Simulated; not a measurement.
# YN, PBE: a self-consistent calculation at fixed positions

Program: an electronic-structure code (development build), plane waves with its own PAW datasets. The cell is a known structure type with other elements put in, then strained and with its atoms displaced. It was generated, and needn't be a real material.

## Input

Lengths are in Å, energies in eV and positions fractional. Keys for the starting density, mixing and convergence are left out.

```yaml
crystal:
  lattice:
    - [-0.002692, 2.45958, 2.468961]
    - [2.457, 0.004323, 2.461945]
    - [2.468078, 2.463643, -0.006754]
  atoms:
    - { symbol: "Y", position: [0.008836, 0.016758, 0.004437] }
    - { symbol: "N", position: [0.504265, 0.506143, 0.503963] }
kpoints:
  mp_grid: { grid: [6, 6, 6], shift: [0.0, 0.0, 0.0] }
magnetization:
  spin_polarized: false
scf:
  occupations: { method: fermi_dirac }
  lower_state_search: "off"
hamiltonian:
  pseudopotentials: { kind: paw }
  xc: pbe
basis:
  ecutwfc: 420
```

## Result

- Free energy: -4236.0703 eV per cell, -2118.0352 eV per atom (its zero depends on the PAW datasets)
- Energy extrapolated to zero smearing: -4236.0687 eV per cell
- Valence electrons: 16
- k-points at the start of the run: 112
- Spin: not polarised

Electrons near each atom are the smooth valence density's integral over a sphere (radii in Å: Y 1.40, N 1.02). The spheres may overlap, only waves up to 11 Å⁻¹ are summed, and the values aren't ionic charges.

| Atom | Electrons |
|---|---|
| Y 1 | 9.01 |
| N 2 | 4.81 |

Long-wave Fourier components of the smooth valence density, as its integral over the cell times exp(-iG·r), in electrons:

| h k l | d, Å | Re | Im |
|---|---|---|---|
| 0 0 1 | 2.854 | 1.62 | -0.06 |
| 1 0 0 | 2.847 | 1.60 | -0.19 |
| 1 1 1 | 2.843 | 1.53 | -0.63 |
| 0 1 0 | 2.837 | 1.58 | -0.40 |
| 1 1 0 | 2.469 | 6.95 | -0.84 |
| 0 1 1 | 2.464 | 6.95 | -0.72 |
| 1 0 1 | 2.459 | 6.96 | -0.49 |
| 1 0 -1 | 1.749 | 3.55 | -0.06 |
| 1 1 2 | 1.744 | 3.47 | -0.61 |
| 2 1 1 | 1.742 | 3.45 | -0.67 |
| 0 1 -1 | 1.742 | 3.51 | -0.18 |
| 1 2 1 | 1.739 | 3.40 | -0.78 |
| 1 -1 0 | 1.738 | 3.49 | 0.12 |
| 1 1 -1 | 1.491 | 0.28 | -0.13 |

This state isn't known to be the ground state.
